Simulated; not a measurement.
# Li4Zn2Sn2Se8, a composed functional: a self-consistent calculation at fixed positions

Program: an electronic-structure code (development build), plane waves with its own PAW datasets. The cell is a known structure type with other elements put in, then strained and with its atoms displaced. It was generated, and needn't be a real material.

## Input

Lengths are in Å, energies in eV and positions fractional. Keys for the starting density, mixing and convergence are left out.

```yaml
crystal:
  lattice:
    - [6.736179, 0.04289, -0.084784]
    - [0.044902, 7.168978, 0.078491]
    - [-0.115985, 0.094268, 8.647198]
  atoms:
    - { symbol: Li, position: [0.042922, 0.871913, 0.890266] }
    - { symbol: Li, position: [0.550122, 0.150533, 0.392241] }
    - { symbol: Li, position: [0.552415, 0.712146, 0.094823] }
    - { symbol: Li, position: [0.050269, 0.32025, 0.643049] }
    - { symbol: Zn, position: [0.524141, 0.656707, 0.641438] }
    - { symbol: Zn, position: [0.031653, 0.287648, 0.144158] }
    - { symbol: Sn, position: [0.982924, 0.82135, 0.37473] }
    - { symbol: Sn, position: [0.505266, 0.166928, 0.912411] }
    - { symbol: Se, position: [0.669268, 0.344901, 0.639356] }
    - { symbol: Se, position: [0.090473, 0.65651, 0.181199] }
    - { symbol: Se, position: [0.643546, 0.877826, 0.87851] }
    - { symbol: Se, position: [0.178365, 0.145654, 0.393028] }
    - { symbol: Se, position: [0.665763, 0.830213, 0.440051] }
    - { symbol: Se, position: [0.160458, 0.183218, 0.933318] }
    - { symbol: Se, position: [0.09776, 0.68766, 0.629563] }
    - { symbol: Se, position: [0.650411, 0.331411, 0.158885] }
kpoints:
  mp_grid: { grid: [3, 3, 2], shift: [0.5, 0.0, 0.0] }
magnetization:
  spin_polarized: false
scf:
  occupations: { method: gaussian, width: 0.1112 }
  lower_state_search: "off"
hamiltonian:
  pseudopotentials: { kind: paw }
  xc:
    exchange: { pbe: { weight: 1.0, kappa: 0.937, mu: 0.2411 } }
    correlation: { pbe: { weight: 1.0, beta: 0.062 } }
basis:
  ecutwfc: 420
```

## Result

- Free energy: -63453.3535 eV per cell, -3965.8346 eV per atom (its zero depends on the PAW datasets)
- Energy extrapolated to zero smearing: -63453.3535 eV per cell
- Valence electrons: 192
- k-points at the start of the run: 10
- Spin: not polarised

Electrons near each atom are the smooth valence density's integral over a sphere (radii in Å: Li 1.40, Zn 1.40, Sn 1.40, Se 1.40). The spheres may overlap, only waves up to 11 Å⁻¹ are summed, and the values aren't ionic charges.

| Atom | Electrons |
|---|---|
| Li 1 | 2.63 |
| Li 2 | 2.84 |
| Li 3 | 2.58 |
| Li 4 | 2.60 |
| Zn 5 | 11.13 |
| Zn 6 | 11.35 |
| Sn 7 | 12.74 |
| Sn 8 | 12.44 |
| Se 9 | 14.97 |
| Se 10 | 15.27 |
| Se 11 | 15.25 |
| Se 12 | 15.02 |
| Se 13 | 15.38 |
| Se 14 | 15.37 |
| Se 15 | 15.05 |
| Se 16 | 14.99 |

Long-wave Fourier components of the smooth valence density, as the integral over the cell of the density times exp(-iG·r), in electrons:

| h k l | d, Å | Re | Im |
|---|---|---|---|
| 0 0 1 | 8.643 | -4.65 | -4.12 |
| 0 1 0 | 7.167 | 7.84 | -2.32 |
| 1 0 0 | 6.734 | 6.31 | 8.26 |
| 0 1 1 | 5.578 | -0.71 | -31.2 |
| 0 1 -1 | 5.458 | 11.0 | -32.9 |
| 1 0 -1 | 5.381 | 2.28 | 22.7 |
| 1 0 1 | 5.246 | -12.5 | -34.9 |
| 1 1 0 | 4.940 | -13.1 | 6.24 |
| 1 -1 0 | 4.876 | 5.81 | -13.0 |
| 0 0 2 | 4.322 | 6.27 | -2.90 |
| 1 -1 -1 | 4.310 | -1.81 | 7.96 |
| 1 1 -1 | 4.296 | -14.8 | -1.64 |
| 1 1 1 | 4.282 | -8.41 | -1.51 |
| 1 -1 1 | 4.186 | -17.2 | 4.41 |

This state isn't known to be the ground state.
